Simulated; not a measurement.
# H2Eu, PBE: a self-consistent calculation at fixed positions

Program: an electronic-structure code (development build), plane waves with its own PAW datasets. The cell is a known structure type with other elements put in, at an estimated volume. It was generated, and needn't be a real material.

## Input

Lengths are in Å, energies in eV and positions fractional. Keys for the starting density, mixing and convergence are left out.

```yaml
crystal:
  lattice:
    - [1.806351, 3.128687, 0.0]
    - [-1.806351, 3.128687, 0.0]
    - [0.0, 0.0, 3.996083]
  atoms:
    - { symbol: H, position: [0.3333, 0.3334, 0.5] }
    - { symbol: H, position: [0.6666, 0.6667, 0.5] }
    - { symbol: Eu, position: [0.0, 0.0, 0.0] }
kpoints:
  mp_grid: { grid: [6, 6, 5], shift: [0.0, 0.0, 0.0] }
magnetization:
  spin_polarized: false
scf:
  occupations: { method: fermi_dirac }
  lower_state_search: "off"
hamiltonian:
  pseudopotentials: { kind: paw }
  xc: pbe
basis:
  ecutwfc: 420
```

## Result

- Free energy: -8791.2745 eV per cell, -2930.4248 eV per atom (its zero depends on the PAW datasets)
- Energy extrapolated to zero smearing: -8790.8647 eV per cell
- Valence electrons: 19
- k-points at the start of the run: 39
- Spin: not polarised

Electrons near each atom are the smooth valence density's integral over a sphere (radii in Å: H 0.66, Eu 1.40). The spheres may overlap, only waves up to 11 Å⁻¹ are summed, and the values aren't ionic charges.

| Atom | Electrons |
|---|---|
| H 1 | 0.54 |
| H 2 | 0.54 |
| Eu 3 | 14.69 |

Long-wave Fourier components of the smooth valence density, as its integral over the cell times exp(-iG·r), in electrons:

| h k l | d, Å | Re | Im |
|---|---|---|---|
| 0 0 1 | 3.996 | 10.3 | 0.00 |
| 0 1 0 | 3.129 | 9.17 | 0.00 |
| 1 0 0 | 3.129 | 9.17 | 0.00 |
| 1 1 0 | 3.129 | 9.17 | 0.00 |
| 0 1 1 | 2.463 | 8.51 | 0.00 |
| 0 1 -1 | 2.463 | 8.51 | 0.00 |
| 1 0 1 | 2.463 | 8.51 | 0.00 |
| 1 0 -1 | 2.463 | 8.51 | 0.00 |
| 1 1 1 | 2.463 | 8.51 | 0.00 |
| 1 1 -1 | 2.463 | 8.51 | 0.00 |
| 0 0 2 | 1.998 | 6.77 | 0.00 |
| 1 -1 0 | 1.806 | 5.63 | 0.00 |
| 1 2 0 | 1.806 | 5.63 | 0.00 |
| 2 1 0 | 1.806 | 5.63 | 0.00 |

This state isn't known to be the ground state.
